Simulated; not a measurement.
# Al2HgSe4, PBE: a self-consistent calculation at fixed positions

Program: an electronic-structure code (development build), plane waves with its own PAW datasets. The cell is a known structure type with other elements put in, at an estimated volume. It was generated, and needn't be a real material.

## Input

Lengths are in Å, energies in eV and positions fractional. Keys for the starting density, mixing and convergence are left out.

```yaml
crystal:
  lattice:
    - [0.0, 5.798931, 0.0]
    - [5.798931, 0.0, 0.0]
    - [2.899465, 2.899465, -5.420648]
  atoms:
    - { symbol: Al, position: [0.5, 0.5, 0.0] }
    - { symbol: Hg, position: [0.0, 0.0, 0.0] }
    - { symbol: Al, position: [0.75, 0.25, 0.5] }
    - { symbol: Se, position: [0.397, 0.417, 0.726] }
    - { symbol: Se, position: [0.583, 0.123, 0.274] }
    - { symbol: Se, position: [0.877, 0.857, 0.726] }
    - { symbol: Se, position: [0.143, 0.603, 0.274] }
kpoints:
  mp_grid: { grid: [4, 4, 4], shift: [0.0, 0.0, 0.5] }
magnetization:
  spin_polarized: false
scf:
  occupations: { method: methfessel_paxton, width: 0.0296 }
  lower_state_search: "off"
hamiltonian:
  pseudopotentials: { kind: paw }
  xc: pbe
basis:
  ecutwfc: 420
```

## Result

- Free energy: -36769.5784 eV per cell, -5252.7969 eV per atom (its zero depends on the PAW datasets)
- Energy extrapolated to zero smearing: -36769.5784 eV per cell
- Valence electrons: 90
- k-points at the start of the run: 12
- Spin: not polarised

Electrons near each atom are the smooth valence density's integral over a sphere (radii in Å: Al 1.40, Hg 1.40, Se 1.40). The spheres may overlap, only waves up to 11 Å⁻¹ are summed, and the values aren't ionic charges.

| Atom | Electrons |
|---|---|
| Al 1 | 2.27 |
| Hg 2 | 18.59 |
| Al 3 | 2.10 |
| Se 4 | 15.10 |
| Se 5 | 15.10 |
| Se 6 | 15.10 |
| Se 7 | 15.10 |

Long-wave Fourier components of the smooth valence density, as its integral over the cell times exp(-iG·r), in electrons:

| h k l | d, Å | Re | Im |
|---|---|---|---|
| 0 0 1 | 5.421 | 8.58 | 0.00 |
| 1 0 0 | 5.113 | 10.6 | -1.05 |
| 0 1 0 | 5.113 | 10.6 | 1.05 |
| 0 1 1 | 5.113 | 10.6 | -1.05 |
| 1 0 1 | 5.113 | 10.6 | 1.05 |
| 1 1 1 | 4.101 | 15.8 | 0.00 |
| 1 -1 0 | 4.101 | 15.8 | 0.00 |
| 1 -1 -1 | 3.270 | 14.5 | -44.6 |
| 1 1 0 | 3.270 | 14.5 | 44.6 |
| 1 -1 1 | 3.270 | 14.5 | 44.6 |
| 1 1 2 | 3.270 | 14.5 | -44.6 |
| 0 1 2 | 3.067 | 16.9 | -1.82 |
| 0 1 -1 | 3.067 | 16.9 | 1.82 |
| 1 0 2 | 3.067 | 16.9 | 1.82 |

This state isn't known to be the ground state.
